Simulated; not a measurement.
# K, PBE: a self-consistent calculation at fixed positions

Program: an electronic-structure code (development build), plane waves with its own PAW datasets. The cell is a known structure type with other elements put in, then strained and with its atoms displaced. It was generated, and needn't be a real material.

## Input

Lengths are in Å, energies in eV and positions fractional. Keys for the starting density, mixing and convergence are left out.

```yaml
crystal:
  lattice:
    - [-2.315609, 2.259503, 1.901947]
    - [2.248584, -2.227244, 1.781361]
    - [2.367679, 2.279313, -1.862767]
  atoms:
    - { symbol: K, position: [0.145729, 0.16778, 0.045295] }
kpoints:
  mp_grid: { grid: [6, 6, 6], shift: [0.5, 0.5, 0.0] }
magnetization:
  spin_polarized: false
scf:
  occupations: { method: fermi_dirac, width: 0.0162 }
  lower_state_search: "off"
hamiltonian:
  pseudopotentials: { kind: paw }
  xc: pbe
basis:
  ecutwfc: 420
```

## Result

- Free energy: -1537.2503 eV per cell, -1537.2503 eV per atom (its zero depends on the PAW datasets)
- Energy extrapolated to zero smearing: -1537.2501 eV per cell
- Valence electrons: 9
- k-points at the start of the run: 108
- Spin: not polarised

Electrons near each atom are the smooth valence density's integral over a sphere (radii in Å: K 1.40). The spheres may overlap, only waves up to 11 Å⁻¹ are summed, and the values aren't ionic charges.

| Atom | Electrons |
|---|---|
| K 1 | 7.88 |

Long-wave Fourier components of the smooth valence density, as its integral over the cell times exp(-iG·r), in electrons:

| h k l | d, Å | Re | Im |
|---|---|---|---|
| 0 0 1 | 3.273 | 5.13 | -1.50 |
| 1 -1 0 | 3.198 | 5.21 | 0.73 |
| 1 0 -1 | 2.929 | 3.96 | -2.89 |
| 1 0 0 | 2.884 | 2.95 | -3.84 |
| 0 1 -1 | 2.834 | 3.42 | -3.31 |
| 0 1 0 | 2.828 | 2.35 | -4.13 |
| 1 -1 -1 | 2.307 | 3.42 | 1.54 |
| 1 -1 1 | 2.269 | 3.62 | -0.53 |
| 1 1 -1 | 1.841 | -0.28 | -2.47 |
| 1 0 -2 | 1.827 | 2.30 | -0.83 |
| 2 -1 -1 | 1.813 | 2.12 | -1.14 |
| 1 0 1 | 1.794 | 0.85 | -2.18 |
| 0 1 -2 | 1.794 | 2.07 | -1.09 |
| 2 -1 0 | 1.793 | 1.67 | -1.64 |

This state isn't known to be the ground state.
